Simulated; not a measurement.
# Ca2Al4, a composed functional: a self-consistent calculation at fixed positions

Program: an electronic-structure code (development build), plane waves with its own PAW datasets. The cell matches entry 1010450 of the Crystallography Open Database, at 1.042 times its volume per atom.

## Input

Lengths are in Å, energies in eV and positions fractional. Keys for the starting density, mixing and convergence are left out.

```yaml
crystal:
  lattice:
    - [0.0, 4.064672, 4.064672]
    - [4.064672, 0.0, 4.064672]
    - [4.064672, 4.064672, 0.0]
  atoms:
    - { symbol: Ca, position: [0.125, 0.125, 0.125] }
    - { symbol: Ca, position: [0.875, 0.875, 0.875] }
    - { symbol: Al, position: [0.5, 0.5, 0.5] }
    - { symbol: Al, position: [0.0, 0.5, 0.5] }
    - { symbol: Al, position: [0.5, 0.5, 0.0] }
    - { symbol: Al, position: [0.5, 0.0, 0.5] }
kpoints:
  mp_grid: { grid: [4, 4, 4], shift: [0.0, 0.0, 0.0] }
magnetization:
  spin_polarized: false
scf:
  occupations: { method: fermi_dirac, width: 0.0179 }
  lower_state_search: "off"
hamiltonian:
  pseudopotentials: { kind: paw }
  xc: { exchange: { b88: 0.73, rpbe: 0.27 }, correlation: lda }
basis:
  ecutwfc: 420
```

## Result

- Free energy: -5900.0517 eV per cell, -983.3419 eV per atom (its zero depends on the PAW datasets)
- Energy extrapolated to zero smearing: -5900.0489 eV per cell
- Valence electrons: 32
- k-points at the start of the run: 8
- Spin: not polarised

Electrons near each atom are the smooth valence density's integral over a sphere (radii in Å: Ca 1.40, Al 1.40). The spheres may overlap, only waves up to 11 Å⁻¹ are summed, and the values aren't ionic charges.

| Atom | Electrons |
|---|---|
| Ca 1 | 8.48 |
| Ca 2 | 8.48 |
| Al 3 | 2.02 |
| Al 4 | 2.02 |
| Al 5 | 2.02 |
| Al 6 | 2.02 |

Long-wave Fourier components of the smooth valence density, as its integral over the cell times exp(-iG·r), in electrons:

| h k l | d, Å | Re | Im |
|---|---|---|---|
| 0 0 1 | 4.694 | 7.41 | 0.00 |
| 0 1 0 | 4.694 | 7.41 | 0.00 |
| 1 0 0 | 4.694 | 7.41 | 0.00 |
| 1 1 1 | 4.694 | -7.41 | 0.00 |
| 0 1 -1 | 2.874 | 10.7 | 0.00 |
| 1 0 -1 | 2.874 | 10.7 | 0.00 |
| 1 1 2 | 2.874 | -10.7 | 0.00 |
| 1 2 1 | 2.874 | -10.7 | 0.00 |
| 1 -1 0 | 2.874 | 10.7 | 0.00 |
| 2 1 1 | 2.874 | -10.7 | 0.00 |
| 0 1 2 | 2.451 | -6.84 | 0.00 |
| 0 2 1 | 2.451 | -6.84 | 0.00 |
| 1 0 2 | 2.451 | -6.84 | 0.00 |
| 1 1 -1 | 2.451 | 6.84 | 0.00 |

This state isn't known to be the ground state.
